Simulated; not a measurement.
# Pd5I2Al, r2SCAN: a self-consistent calculation at fixed positions

Program: an electronic-structure code (development build), plane waves with its own PAW datasets. The cell is disordered. It was generated, and needn't be a real material.

## Input

Lengths are in Å, energies in eV and positions fractional. Keys for the starting density, mixing and convergence are left out.

```yaml
crystal:
  lattice:
    - [5.641713, -0.04803, 1.37408]
    - [0.030121, 4.995932, 0.277443]
    - [0.28925, -1.08321, 6.231581]
  atoms:
    - { symbol: Pd, position: [0.112867, 0.365319, 0.223402] }
    - { symbol: I, position: [0.283147, 0.881812, 0.341976] }
    - { symbol: I, position: [0.592749, 0.514647, 0.456918] }
    - { symbol: Pd, position: [0.613754, 0.190975, 0.050184] }
    - { symbol: Pd, position: [0.325844, 0.144607, 0.752676] }
    - { symbol: Pd, position: [0.998626, 0.82896, 0.04017] }
    - { symbol: Pd, position: [0.929902, 0.441737, 0.697719] }
    - { symbol: Al, position: [0.472478, 0.650029, 0.910602] }
kpoints:
  mp_grid: { grid: [3, 4, 3], shift: [0.0, 0.5, 0.5] }
magnetization:
  spin_polarized: false
scf:
  occupations: { method: fermi_dirac }
  lower_state_search: "off"
hamiltonian:
  pseudopotentials: { kind: paw }
  xc: r2scan
basis:
  ecutwfc: 500
```

## Result

- Free energy: -50523.2648 eV per cell, -6315.4081 eV per atom (its zero depends on the PAW datasets)
- Energy extrapolated to zero smearing: -50523.1871 eV per cell
- Valence electrons: 127
- k-points at the start of the run: 18
- Spin: not polarised

Electrons near each atom are the smooth valence density's integral over a sphere (radii in Å: Pd 1.40, I 1.40, Al 1.40). The spheres may overlap, only waves up to 11 Å⁻¹ are summed, and the values aren't ionic charges.

| Atom | Electrons |
|---|---|
| Pd 1 | 17.18 |
| I 2 | 15.14 |
| I 3 | 15.12 |
| Pd 4 | 17.19 |
| Pd 5 | 17.16 |
| Pd 6 | 17.14 |
| Pd 7 | 17.11 |
| Al 8 | 1.90 |

Long-wave Fourier components of the smooth valence density, as its integral over the cell times exp(-iG·r), in electrons:

| h k l | d, Å | Re | Im |
|---|---|---|---|
| 0 0 1 | 6.034 | 8.25 | -8.57 |
| 1 0 0 | 5.571 | 6.27 | -13.4 |
| 0 1 0 | 4.965 | -6.64 | -18.0 |
| 1 0 1 | 4.827 | 4.05 | 4.40 |
| 0 1 -1 | 4.090 | 9.18 | -3.24 |
| 1 1 0 | 3.792 | -9.20 | -7.67 |
| 1 -1 0 | 3.626 | -12.0 | -29.1 |
| 0 1 1 | 3.620 | 30.0 | -7.81 |
| 1 0 -1 | 3.617 | 18.1 | 5.38 |
| 1 -1 1 | 3.570 | 8.68 | -4.65 |
| 1 1 1 | 3.362 | 5.68 | 18.3 |
| 1 1 -1 | 3.079 | -6.47 | 50.9 |
| 1 0 2 | 3.035 | -3.22 | 12.0 |
| 0 0 2 | 3.017 | -7.55 | -8.26 |

This state isn't known to be the ground state.
